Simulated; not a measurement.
# Gd2N2, PBE: a self-consistent calculation at fixed positions

Program: an electronic-structure code (development build), plane waves with its own PAW datasets. The cell is disordered. It was generated, and needn't be a real material.

## Input

Lengths are in Å, energies in eV and positions fractional. Keys for the starting density, mixing and convergence are left out.

```yaml
crystal:
  lattice:
    - [4.08231, 0.120755, 0.670434]
    - [-0.031039, 4.45994, 0.531576]
    - [0.153002, -0.182396, 3.576403]
  atoms:
    - { symbol: Gd, position: [0.334157, 0.543553, 0.898026] }
    - { symbol: Gd, position: [0.773472, 0.036557, 0.510397] }
    - { symbol: "N", position: [0.788006, 0.625791, 0.148945] }
    - { symbol: "N", position: [0.270566, 0.228819, 0.443077] }
kpoints:
  mp_grid: { grid: [5, 4, 5], shift: [0.0, 0.0, 0.0] }
magnetization:
  spin_polarized: false
scf:
  occupations: { method: fermi_dirac }
  lower_state_search: "off"
hamiltonian:
  pseudopotentials: { kind: paw }
  xc: pbe
basis:
  ecutwfc: 420
```

## Result

- Free energy: -19422.1178 eV per cell, -4855.5295 eV per atom (its zero depends on the PAW datasets)
- Energy extrapolated to zero smearing: -19421.4440 eV per cell
- Valence electrons: 46
- k-points at the start of the run: 51
- Spin: not polarised

Electrons near each atom are the smooth valence density's integral over a sphere (radii in Å: Gd 1.40, N 1.02). The spheres may overlap, only waves up to 11 Å⁻¹ are summed, and the values aren't ionic charges.

| Atom | Electrons |
|---|---|
| Gd 1 | 16.13 |
| Gd 2 | 16.10 |
| N 3 | 4.74 |
| N 4 | 4.83 |

Long-wave Fourier components of the smooth valence density, as its integral over the cell times exp(-iG·r), in electrons:

| h k l | d, Å | Re | Im |
|---|---|---|---|
| 0 1 0 | 4.480 | -2.37 | -0.64 |
| 1 0 0 | 4.052 | -4.21 | 1.54 |
| 0 0 1 | 3.504 | -3.72 | 3.35 |
| 1 1 0 | 3.048 | 4.95 | 15.5 |
| 1 -1 0 | 2.963 | 6.99 | 16.7 |
| 1 0 1 | 2.959 | 1.36 | -15.8 |
| 0 1 1 | 2.844 | -20.1 | 5.57 |
| 0 1 -1 | 2.683 | -17.7 | 11.8 |
| 1 1 1 | 2.555 | -2.35 | 2.93 |
| 1 0 -1 | 2.421 | -8.97 | -7.26 |
| 1 -1 1 | 2.392 | -6.78 | -3.41 |
| 0 2 0 | 2.240 | 11.1 | -10.6 |
| 1 -1 -1 | 2.152 | 7.24 | -1.60 |
| 1 1 -1 | 2.108 | 6.79 | -8.95 |

This state isn't known to be the ground state.
